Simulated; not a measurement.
# SrVO3, B3LYP: a self-consistent calculation at fixed positions

Program: an electronic-structure code (development build), plane waves with its own PAW datasets. The cell is strained, with displaced atoms. It was generated, and needn't be a real material.

## Input

Lengths are in Å, energies in eV and positions fractional. Keys for the starting density, mixing and convergence are left out.

```yaml
crystal:
  lattice:
    - [3.859116, -0.003545, -0.002319]
    - [-0.003545, 3.859239, -0.003365]
    - [-0.002319, -0.003365, 3.861616]
  atoms:
    - { symbol: Sr, position: [0.988789, 0.003693, 0.066733], spin: 0.0 }
    - { symbol: V, position: [0.488301, 0.486467, 0.52761], spin: 2.0 }
    - { symbol: O, position: [0.501423, 0.058837, 0.487373], spin: 0.0 }
    - { symbol: O, position: [0.030991, 0.470355, 0.45339], spin: 0.0 }
    - { symbol: O, position: [0.510603, 0.506654, 0.997513], spin: 0.0 }
kpoints:
  mp_grid: { grid: [5, 5, 5], shift: [0, 0, 0] }
magnetization:
  spin_polarized: true
scf:
  occupations: { method: fermi_dirac }
hamiltonian:
  pseudopotentials: { kind: paw }
  xc: b3lyp
basis:
  ecutwfc: 420
```

## Result

- Free energy: -8187.6759 eV per cell, -1637.5352 eV per atom (its zero depends on the PAW datasets)
- Energy extrapolated to zero smearing: -8187.6759 eV per cell
- Valence electrons: 41
- k-points at the start of the run: 63
- Spin: collinear
- Total spin moment of the cell: about 1.0 μB

Electrons near each atom are the smooth valence density's integral over a sphere (radii in Å: Sr 1.40, V 1.40, O 0.95). The spheres may overlap, only waves up to 11 Å⁻¹ are summed, and the values aren't ionic charges. The spin moments are the program's own, from other spheres that don't overlap.

| Atom | Electrons | Spin moment, μB |
|---|---|---|
| Sr 1 | 8.14 | 0.00 |
| V 2 | 14.03 | 0.67 |
| O 3 | 5.89 | 0.01 |
| O 4 | 5.84 | 0.04 |
| O 5 | 5.80 | -0.01 |

Long-wave Fourier components of the smooth valence density, as its integral over the cell times exp(-iG·r), in electrons:

| h k l | d, Å | Re | Im |
|---|---|---|---|
| 0 0 1 | 3.862 | -8.78 | -2.64 |
| 0 1 0 | 3.859 | -8.92 | -3.58 |
| 1 0 0 | 3.859 | -8.64 | -0.89 |
| 0 1 -1 | 2.732 | 7.27 | 5.27 |
| 1 -1 0 | 2.731 | 8.04 | 0.27 |
| 1 0 -1 | 2.731 | 7.22 | 5.85 |
| 1 0 1 | 2.728 | 7.20 | -2.09 |
| 0 1 1 | 2.727 | 6.84 | 0.88 |
| 1 1 0 | 2.726 | 7.60 | 2.60 |
| 1 -1 1 | 2.230 | 6.79 | 1.43 |
| 1 -1 -1 | 2.229 | 5.94 | -0.98 |
| 1 1 -1 | 2.229 | 6.70 | -3.87 |
| 1 1 1 | 2.225 | 6.61 | -1.36 |
| 0 0 2 | 1.931 | 14.8 | -1.19 |

This state isn't known to be the ground state. A hybrid can settle in a wrong state on a partly filled d or f shell, so these values are doubtful.
